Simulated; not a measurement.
# Br6Au2Rb2, a composed functional: a self-consistent calculation at fixed positions

Program: an electronic-structure code (development build), plane waves with its own PAW datasets. The cell is strained, with displaced atoms. It was generated, and needn't be a real material.

## Input

Lengths are in Å, energies in eV and positions fractional. Keys for the starting density, mixing and convergence are left out.

```yaml
crystal:
  lattice:
    - [-0.038566, 7.279389, -0.018929]
    - [3.125454, -3.670927, 5.428253]
    - [5.32354, 3.625562, -5.482358]
  atoms:
    - { symbol: Br, position: [0.320726, 0.195925, 0.620756] }
    - { symbol: Br, position: [0.700996, 0.795413, 0.365422] }
    - { symbol: Au, position: [0.993997, 0.014736, 0.010415] }
    - { symbol: Rb, position: [0.740952, 0.288701, 0.747893] }
    - { symbol: Rb, position: [0.212982, 0.695455, 0.234541] }
    - { symbol: Au, position: [0.504617, 0.54159, 0.518168] }
    - { symbol: Br, position: [0.285973, 0.251011, 0.174469] }
    - { symbol: Br, position: [0.20931, 0.762651, 0.849273] }
    - { symbol: Br, position: [0.729551, 0.727265, 0.847405] }
    - { symbol: Br, position: [0.808237, 0.235624, 0.16321] }
kpoints:
  mp_grid: { grid: [3, 3, 3], shift: [0.0, 0.0, 0.5] }
magnetization:
  spin_polarized: false
scf:
  occupations: { method: fermi_dirac }
  lower_state_search: "off"
hamiltonian:
  pseudopotentials: { kind: paw }
  xc: { exchange: r2scan, correlation: pbe }
basis:
  ecutwfc: 500
```

## Result

- Free energy: -49641.8859 eV per cell, -4964.1886 eV per atom (its zero depends on the PAW datasets)
- Energy extrapolated to zero smearing: -49641.8851 eV per cell
- Valence electrons: 98
- k-points at the start of the run: 14
- Spin: not polarised

Electrons near each atom are the smooth valence density's integral over a sphere (radii in Å: Br 1.40, Au 1.40, Rb 1.40). The spheres may overlap, only waves up to 11 Å⁻¹ are summed, and the values aren't ionic charges.

| Atom | Electrons |
|---|---|
| Br 1 | 6.15 |
| Br 2 | 6.38 |
| Au 3 | 18.04 |
| Rb 4 | 7.48 |
| Rb 5 | 7.47 |
| Au 6 | 17.96 |
| Br 7 | 6.13 |
| Br 8 | 6.10 |
| Br 9 | 6.22 |
| Br 10 | 6.34 |

Long-wave Fourier components of the smooth valence density, as its integral over the cell times exp(-iG·r), in electrons:

| h k l | d, Å | Re | Im |
|---|---|---|---|
| 0 0 1 | 7.357 | 5.11 | -0.16 |
| 1 -1 1 | 6.064 | 3.95 | -1.19 |
| 1 0 0 | 6.035 | -1.66 | 1.43 |
| 0 1 0 | 6.008 | -0.03 | 2.60 |
| 1 -1 0 | 5.494 | 27.6 | 3.09 |
| 0 1 -1 | 5.439 | 27.3 | -0.94 |
| 1 0 1 | 5.432 | 29.3 | -5.46 |
| 1 0 -1 | 4.153 | 37.7 | 4.37 |
| 1 -1 2 | 4.145 | 35.7 | 2.76 |
| 0 1 1 | 4.133 | 27.7 | -5.87 |
| 0 0 2 | 3.678 | 9.48 | -5.26 |
| 2 -1 1 | 3.639 | 29.0 | 7.59 |
| 1 -2 1 | 3.630 | 26.1 | 7.85 |
| 1 -1 -1 | 3.627 | -11.6 | -1.10 |

This state isn't known to be the ground state.
